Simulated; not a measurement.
# NReCa3, a composed functional: a self-consistent calculation at fixed positions

Program: an electronic-structure code (development build), plane waves with its own PAW datasets. The cell is a known structure type with other elements put in, at an estimated volume. It was generated, and needn't be a real material.

## Input

Lengths are in Å, energies in eV and positions fractional. Keys for the starting density, mixing and convergence are left out.

```yaml
crystal:
  lattice:
    - [4.613624, 0.0, 0.0]
    - [0.0, 4.613624, 0.0]
    - [0.0, 0.0, 4.613624]
  atoms:
    - { symbol: "N", position: [0.5, 0.5, 0.5] }
    - { symbol: Re, position: [0.0, 0.0, 0.0] }
    - { symbol: Ca, position: [0.0, 0.5, 0.5] }
    - { symbol: Ca, position: [0.5, 0.0, 0.5] }
    - { symbol: Ca, position: [0.5, 0.5, 0.0] }
kpoints:
  mp_grid: { grid: [2, 2, 2], shift: [0, 0, 0] }
magnetization:
  spin_polarized: false
scf:
  occupations: { method: fermi_dirac }
hamiltonian:
  pseudopotentials: { kind: paw }
  xc:
    exchange: hjs_pbesol
    correlation: pbesol
    exx: { coeff: 0.228, omega: 0.273 }
basis:
  ecutwfc: 420
```

## Result

The hybrid ran on the mesh above. Its free energy and density were then corrected to a 4×4×4 mesh, by adding the change that a PBEsol run showed between the two meshes.

- Free energy: -16547.6985 eV per cell, -3309.5397 eV per atom (its zero depends on the PAW datasets)
- Valence electrons: 50
- k-points at the start of the run: 4
- Spin: not polarised

Electrons near each atom are the smooth valence density's integral over a sphere (radii in Å: N 1.02, Re 1.40, Ca 1.40). The spheres may overlap, only waves up to 11 Å⁻¹ are summed, and the values aren't ionic charges.

| Atom | Electrons |
|---|---|
| N 1 | 4.88 |
| Re 2 | 13.41 |
| Ca 3 | 8.72 |
| Ca 4 | 8.72 |
| Ca 5 | 8.72 |

Long-wave Fourier components of the smooth valence density, as its integral over the cell times exp(-iG·r), in electrons:

| h k l | d, Å | Re | Im |
|---|---|---|---|
| 0 0 1 | 4.614 | -0.51 | 0.00 |
| 0 1 0 | 4.614 | -0.51 | 0.00 |
| 1 0 0 | 4.614 | -0.51 | 0.00 |
| 0 1 1 | 3.262 | 6.79 | 0.00 |
| 0 1 -1 | 3.262 | 6.79 | 0.00 |
| 1 0 1 | 3.262 | 6.79 | 0.00 |
| 1 0 -1 | 3.262 | 6.79 | 0.00 |
| 1 1 0 | 3.262 | 6.79 | 0.00 |
| 1 -1 0 | 3.262 | 6.79 | 0.00 |
| 1 1 1 | 2.664 | 19.2 | 0.00 |
| 1 1 -1 | 2.664 | 19.2 | 0.00 |
| 1 -1 1 | 2.664 | 19.2 | 0.00 |
| 1 -1 -1 | 2.664 | 19.2 | 0.00 |
| 0 0 2 | 2.307 | 21.5 | 0.00 |

This state isn't known to be the ground state.
